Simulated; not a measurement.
# Sb2EuMn2F2, r2SCAN: a self-consistent calculation at fixed positions

Program: an electronic-structure code (development build), plane waves with its own PAW datasets. The cell is a crystal's, with a point defect. It was generated, and needn't be a real material.

## Input

Lengths are in Å, energies in eV and positions fractional. Keys for the starting density, mixing and convergence are left out.

```yaml
crystal:
  lattice:
    - [4.255457, 0.084978, -0.153708]
    - [0.084978, 4.358514, 0.081919]
    - [-0.336342, 0.179256, 9.632846]
  atoms:
    - { symbol: Sb, position: [0.992153, 0.501828, 0.319728] }
    - { symbol: Sb, position: [0.496461, 0.987153, 0.685004] }
    - { symbol: Eu, position: [0.997766, 0.498698, 0.857813] }
    - { symbol: Mn, position: [0.009795, 0.005275, 0.498099] }
    - { symbol: Mn, position: [0.505148, 0.516437, 0.502363] }
    - { symbol: F, position: [0.502187, 0.49556, 0.005006] }
    - { symbol: F, position: [0.014895, 0.99685, 0.008217] }
kpoints:
  mp_grid: { grid: [4, 4, 2], shift: [0.0, 0.0, 0.5] }
magnetization:
  spin_polarized: false
scf:
  occupations: { method: gaussian, width: 0.0419 }
  lower_state_search: standard
hamiltonian:
  pseudopotentials: { kind: paw }
  xc: r2scan
total_charge: 1
basis:
  ecutwfc: 500
```

## Result

- Free energy: -31203.6889 eV per cell, -4457.6698 eV per atom (its zero depends on the PAW datasets)
- Energy extrapolated to zero smearing: -31203.6857 eV per cell
- Valence electrons: 90
- k-points at the start of the run: 16
- Spin: not polarised

Electrons near each atom are the smooth valence density's integral over a sphere (radii in Å: Sb 1.40, Eu 1.40, Mn 1.40, F 0.96). The spheres may overlap, only waves up to 11 Å⁻¹ are summed, and the values aren't ionic charges.

| Atom | Electrons |
|---|---|
| Sb 1 | 12.86 |
| Sb 2 | 13.09 |
| Eu 3 | 14.31 |
| Mn 4 | 14.06 |
| Mn 5 | 14.04 |
| F 6 | 6.62 |
| F 7 | 6.61 |

Long-wave Fourier components of the smooth valence density, as its integral over the cell times exp(-iG·r), in electrons:

| h k l | d, Å | Re | Im |
|---|---|---|---|
| 0 0 1 | 9.609 | -16.5 | 11.8 |
| 0 0 2 | 4.804 | 20.3 | 11.6 |
| 0 1 0 | 4.353 | -11.9 | 1.77 |
| 1 0 0 | 4.245 | 11.7 | -0.41 |
| 0 1 1 | 4.026 | -7.61 | 8.68 |
| 1 0 -1 | 3.991 | 6.37 | 10.8 |
| 0 1 -1 | 3.908 | -6.15 | -11.2 |
| 1 0 1 | 3.783 | 7.09 | -10.7 |
| 1 0 -2 | 3.301 | -1.10 | -25.7 |
| 0 1 2 | 3.291 | 2.41 | -23.8 |
| 0 0 3 | 3.203 | -1.22 | 2.22 |
| 0 1 -2 | 3.164 | 1.15 | 23.4 |
| 1 1 0 | 3.104 | 4.25 | -4.28 |
| 1 0 2 | 3.073 | -2.35 | 22.4 |

This state isn't known to be the ground state.
